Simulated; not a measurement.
# TeCd2K2, a composed functional: a self-consistent calculation at fixed positions

Program: an electronic-structure code (development build), plane waves with its own PAW datasets. The cell is a known structure type with other elements put in, at an estimated volume. It was generated, and needn't be a real material.

## Input

Lengths are in Å, energies in eV and positions fractional. Keys for the starting density, mixing and convergence are left out.

```yaml
crystal:
  lattice:
    - [0.0, 4.537305, 0.0]
    - [4.537305, 0.0, 0.0]
    - [2.268652, 2.268652, -7.191915]
  atoms:
    - { symbol: Te, position: [0.0, 0.0, 0.0] }
    - { symbol: Cd, position: [0.344, 0.344, 0.312] }
    - { symbol: Cd, position: [0.656, 0.656, 0.688] }
    - { symbol: K, position: [0.25, 0.75, 0.5] }
    - { symbol: K, position: [0.75, 0.25, 0.5] }
kpoints:
  mp_grid: { grid: [3, 3, 2], shift: [0, 0, 0] }
magnetization:
  spin_polarized: false
scf:
  occupations: { method: fermi_dirac }
hamiltonian:
  pseudopotentials: { kind: paw }
  xc:
    exchange: pbe
    correlation: pbe
    exx: { coeff: 0.486, omega: 0.224 }
basis:
  ecutwfc: 420
```

## Result

The hybrid ran on the mesh above. Its free energy and density were then corrected to a 4×4×3 mesh, by adding the change that a PBE run showed between the two meshes.

- Free energy: -26584.3724 eV per cell, -5316.8745 eV per atom (its zero depends on the PAW datasets)
- Valence electrons: 74
- k-points at the start of the run: 8
- Spin: not polarised

Electrons near each atom are the smooth valence density's integral over a sphere (radii in Å: Te 1.40, Cd 1.40, K 1.40). The spheres may overlap, only waves up to 11 Å⁻¹ are summed, and the values aren't ionic charges.

| Atom | Electrons |
|---|---|
| Te 1 | 13.96 |
| Cd 2 | 18.88 |
| Cd 3 | 18.88 |
| K 4 | 8.18 |
| K 5 | 8.18 |

Long-wave Fourier components of the smooth valence density, as its integral over the cell times exp(-iG·r), in electrons:

| h k l | d, Å | Re | Im |
|---|---|---|---|
| 0 0 1 | 7.192 | -15.1 | 0.00 |
| 0 1 0 | 4.327 | -5.84 | 0.00 |
| 0 1 1 | 4.327 | -5.84 | 0.00 |
| 1 0 0 | 4.327 | -5.84 | 0.00 |
| 1 0 1 | 4.327 | -5.84 | 0.00 |
| 0 0 2 | 3.596 | 1.47 | 0.00 |
| 0 1 2 | 3.296 | 38.2 | 0.00 |
| 1 0 2 | 3.296 | 38.2 | 0.00 |
| 0 1 -1 | 3.296 | 38.2 | 0.00 |
| 1 0 -1 | 3.296 | 38.2 | 0.00 |
| 1 1 1 | 3.208 | 27.5 | 0.00 |
| 1 -1 0 | 3.208 | 27.5 | 0.00 |
| 1 1 0 | 2.930 | 8.55 | 0.00 |
| 1 1 2 | 2.930 | 8.54 | 0.00 |

This state isn't known to be the ground state.
